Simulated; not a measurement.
# Cu4Sc4O8, PBE +U: a self-consistent calculation at fixed positions

Program: an electronic-structure code (development build), plane waves with its own PAW datasets. The cell matches entry 4000156 of the Crystallography Open Database, at 1.013 times its volume per atom.

## Input

Lengths are in Å, energies in eV and positions fractional. Keys for the starting density, mixing and convergence are left out.

```yaml
crystal:
  lattice:
    - [3.22876675, 0.0, 0.0]
    - [-3.22876675, 5.59239757, 0.0]
    - [0.0, 0.0, 11.4358768]
  atoms:
    - { symbol: Cu, position: [0.3333, 0.33335, 0.25] }
    - { symbol: Cu, position: [0.3333, 0.83335, 0.25] }
    - { symbol: Cu, position: [0.6666, 0.16665, 0.75] }
    - { symbol: Cu, position: [0.6666, 0.66665, 0.75] }
    - { symbol: Sc, position: [0.0, 0.0, 0.5] }
    - { symbol: Sc, position: [0.0, 0.5, 0.5] }
    - { symbol: Sc, position: [0.0, 0.0, 0.0] }
    - { symbol: Sc, position: [0.0, 0.5, 0.0] }
    - { symbol: O, position: [0.3333, 0.33335, 0.08928] }
    - { symbol: O, position: [0.3333, 0.83335, 0.08928] }
    - { symbol: O, position: [0.6666, 0.16665, 0.58928] }
    - { symbol: O, position: [0.6666, 0.66665, 0.58928] }
    - { symbol: O, position: [0.3333, 0.33335, 0.41072] }
    - { symbol: O, position: [0.3333, 0.83335, 0.41072] }
    - { symbol: O, position: [0.6667, 0.1667, 0.91072] }
    - { symbol: O, position: [0.6667, 0.6667, 0.91072] }
kpoints:
  mp_grid: { grid: [6, 3, 2], shift: [0.0, 0.0, 0.5] }
magnetization:
  spin_polarized: true
scf:
  occupations: { method: gaussian, width: 0.0478 }
hamiltonian:
  pseudopotentials: { kind: paw }
  xc: pbe
  hubbard:
    projectors: all-electron-ortho-atomic
    sites: [{ species: Cu, l: d, u_eff: 2.24 }]
basis:
  ecutwfc: 420
```

## Result

- Free energy: -39600.2628 eV per cell, -2475.0164 eV per atom (its zero depends on the PAW datasets)
- Energy extrapolated to zero smearing: -39600.2628 eV per cell
- Valence electrons: 168
- k-points at the start of the run: 18
- Spin: collinear, with every site's spin moment under 0.01 μB

Electrons near each atom are the smooth valence density's integral over a sphere (radii in Å: Cu 1.40, Sc 1.40, O 0.95). The spheres may overlap, only waves up to 11 Å⁻¹ are summed, and the values aren't ionic charges.

| Atom | Electrons |
|---|---|
| Cu 1 | 18.99 |
| Cu 2 | 18.99 |
| Cu 3 | 18.99 |
| Cu 4 | 18.99 |
| Sc 5 | 9.94 |
| Sc 6 | 9.94 |
| Sc 7 | 9.94 |
| Sc 8 | 9.94 |
| O 9 | 5.77 |
| O 10 | 5.77 |
| O 11 | 5.77 |
| O 12 | 5.77 |
| O 13 | 5.77 |
| O 14 | 5.77 |
| O 15 | 5.77 |
| O 16 | 5.77 |

Long-wave Fourier components of the smooth valence density, as its integral over the cell times exp(-iG·r), in electrons:

| h k l | d, Å | Re | Im |
|---|---|---|---|
| 0 0 2 | 5.718 | -14.1 | 0.00 |
| 0 0 4 | 2.859 | 59.8 | 0.00 |
| 0 2 0 | 2.796 | -21.7 | 0.00 |
| 1 0 0 | 2.796 | -21.7 | -0.01 |
| 1 -2 0 | 2.796 | -21.7 | -0.01 |
| 0 2 1 | 2.716 | 63.5 | 0.00 |
| 0 2 -1 | 2.716 | -63.5 | 0.00 |
| 1 0 1 | 2.716 | -63.5 | -0.02 |
| 1 0 -1 | 2.716 | 63.5 | 0.02 |
| 1 -2 1 | 2.716 | 63.5 | 0.02 |
| 1 -2 -1 | 2.716 | -63.5 | -0.02 |
| 0 2 2 | 2.512 | 41.1 | 0.00 |
| 0 2 -2 | 2.512 | 41.1 | 0.00 |
| 1 0 2 | 2.512 | 41.1 | 0.01 |

This state isn't known to be the ground state.
